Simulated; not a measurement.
# Ba2Pd2Zr2H6, PBE: a self-consistent calculation at fixed positions

Program: an electronic-structure code (development build), plane waves with its own PAW datasets. The cell is a known structure type with other elements put in, at an estimated volume. It was generated, and needn't be a real material.

## Input

Lengths are in Å, energies in eV and positions fractional. Keys for the starting density, mixing and convergence are left out.

```yaml
crystal:
  lattice:
    - [2.938065, 5.088876, 0.0]
    - [-2.938065, 5.088876, 0.0]
    - [0.0, 0.0, 5.88876]
  atoms:
    - { symbol: Ba, position: [0.6667, 0.6666, 0.25] }
    - { symbol: Ba, position: [0.3334, 0.3333, 0.75] }
    - { symbol: Pd, position: [0.3333, 0.3334, 0.25] }
    - { symbol: Pd, position: [0.6666, 0.6667, 0.75] }
    - { symbol: Zr, position: [0.0, 0.0, 0.0] }
    - { symbol: Zr, position: [0.0, 0.0, 0.5] }
    - { symbol: H, position: [0.1563, 0.1562, 0.25] }
    - { symbol: H, position: [0.8438, 0.3125, 0.75] }
    - { symbol: H, position: [0.6875, 0.1563, 0.25] }
    - { symbol: H, position: [0.8437, 0.8438, 0.75] }
    - { symbol: H, position: [0.1562, 0.6875, 0.25] }
    - { symbol: H, position: [0.3125, 0.8437, 0.75] }
kpoints:
  mp_grid: { grid: [4, 4, 3], shift: [0.0, 0.0, 0.0] }
magnetization:
  spin_polarized: false
scf:
  occupations: { method: fermi_dirac }
  lower_state_search: "off"
hamiltonian:
  pseudopotentials: { kind: paw }
  xc: pbe
basis:
  ecutwfc: 420
```

## Result

- Free energy: -34310.7380 eV per cell, -2859.2282 eV per atom (its zero depends on the PAW datasets)
- Energy extrapolated to zero smearing: -34310.6631 eV per cell
- Valence electrons: 86
- k-points at the start of the run: 20
- Spin: not polarised

Electrons near each atom are the smooth valence density's integral over a sphere (radii in Å: Ba 1.40, Pd 1.40, Zr 1.40, H 0.66). The spheres may overlap, only waves up to 11 Å⁻¹ are summed, and the values aren't ionic charges.

| Atom | Electrons |
|---|---|
| Ba 1 | 7.46 |
| Ba 2 | 7.46 |
| Pd 3 | 17.42 |
| Pd 4 | 17.42 |
| Zr 5 | 10.12 |
| Zr 6 | 10.12 |
| H 7 | 0.68 |
| H 8 | 0.68 |
| H 9 | 0.68 |
| H 10 | 0.68 |
| H 11 | 0.68 |
| H 12 | 0.68 |

Long-wave Fourier components of the smooth valence density, as its integral over the cell times exp(-iG·r), in electrons:

| h k l | d, Å | Re | Im |
|---|---|---|---|
| 0 1 0 | 5.089 | -2.41 | 0.00 |
| 1 0 0 | 5.089 | -2.41 | 0.00 |
| 1 1 0 | 5.089 | -2.40 | 0.00 |
| 0 1 1 | 3.850 | -16.3 | 0.01 |
| 0 1 -1 | 3.850 | 16.3 | -0.01 |
| 1 0 1 | 3.850 | -16.3 | -0.01 |
| 1 0 -1 | 3.850 | 16.3 | 0.01 |
| 1 1 1 | 3.850 | 16.3 | 0.00 |
| 1 1 -1 | 3.850 | -16.3 | 0.00 |
| 0 0 2 | 2.944 | -22.5 | 0.00 |
| 1 -1 0 | 2.938 | 39.9 | 0.01 |
| 1 2 0 | 2.938 | 39.9 | -0.01 |
| 2 1 0 | 2.938 | 39.9 | 0.01 |
| 0 1 2 | 2.549 | 20.8 | 0.00 |

This state isn't known to be the ground state.
